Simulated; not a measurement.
# SbPd6, r2SCAN: a self-consistent calculation at fixed positions

Program: an electronic-structure code (development build), plane waves with its own PAW datasets. The system is an isolated atom, molecule or cluster in a periodic box.

## Input

Lengths are in Å, energies in eV and positions fractional. Keys for the starting density, mixing and convergence are left out.

```yaml
crystal:
  lattice:
    - [15.109211, 0.0, 0.0]
    - [0.0, 14.929438, 0.0]
    - [0.0, 0.0, 14.969072]
  atoms:
    - { symbol: Sb, position: [0.486296271, 0.515765958, 0.512874205] }
    - { symbol: Pd, position: [0.663918175, 0.552527562, 0.486222725], spin: 1 }
    - { symbol: Pd, position: [0.55007302, 0.505660799, 0.3392282], spin: 1 }
    - { symbol: Pd, position: [0.509272286, 0.396487669, 0.6607718], spin: 1 }
    - { symbol: Pd, position: [0.403435183, 0.340128756, 0.504267397], spin: 1 }
    - { symbol: Pd, position: [0.445635489, 0.659871244, 0.61914977], spin: 1 }
    - { symbol: Pd, position: [0.336081825, 0.603622638, 0.472616357], spin: 1 }
kpoints:
  mp_grid: { grid: [1, 1, 1], shift: [0.0, 0.0, 0.0] }
magnetization:
  spin_polarized: true
scf:
  occupations: { method: fermi_dirac, width: 0.0112 }
hamiltonian:
  pseudopotentials: { kind: paw }
  xc: r2scan
basis:
  ecutwfc: 500
```

## Result

- Free energy: -48399.1316 eV per cell, -6914.1617 eV per atom (its zero depends on the PAW datasets)
- Energy extrapolated to zero smearing: -48399.1316 eV per cell
- Valence electrons: 123
- k-points at the start of the run: 1
- Spin: collinear
- Total spin moment of the cell: about 1.0 μB

Electrons near each atom are the smooth valence density's integral over a sphere (radii in Å: Sb 1.40, Pd 1.40). The spheres may overlap, only waves up to 11 Å⁻¹ are summed, and the values aren't ionic charges. The spin moments are the program's own, from other spheres that don't overlap.

| Atom | Electrons | Spin moment, μB |
|---|---|---|
| Sb 1 | 12.97 | 0.03 |
| Pd 2 | 17.02 | 0.08 |
| Pd 3 | 17.01 | 0.09 |
| Pd 4 | 16.98 | 0.10 |
| Pd 5 | 16.97 | 0.12 |
| Pd 6 | 17.02 | 0.09 |
| Pd 7 | 17.04 | 0.08 |

Long-wave Fourier components of the smooth valence density, as its integral over the cell times exp(-iG·r), in electrons:

| h k l | d, Å | Re | Im |
|---|---|---|---|
| 1 0 0 | 15.109 | -98.4 | -10.7 |
| 0 0 1 | 14.969 | -99.1 | 9.12 |
| 0 1 0 | 14.929 | -96.0 | 7.81 |
| 1 0 1 | 10.634 | 83.1 | 0.77 |
| 1 0 -1 | 10.634 | 69.3 | 22.7 |
| 1 1 0 | 10.620 | 77.7 | -0.35 |
| 1 -1 0 | 10.620 | 75.1 | 2.94 |
| 0 1 1 | 10.571 | 78.8 | -9.20 |
| 0 1 -1 | 10.571 | 74.8 | -7.16 |
| 1 1 1 | 8.661 | -65.2 | 4.98 |
| 1 1 -1 | 8.661 | -51.5 | -6.32 |
| 1 -1 1 | 8.661 | -62.9 | -5.13 |
| 1 -1 -1 | 8.661 | -54.8 | -5.96 |
| 2 0 0 | 7.555 | 46.7 | 16.7 |

This state isn't known to be the ground state.
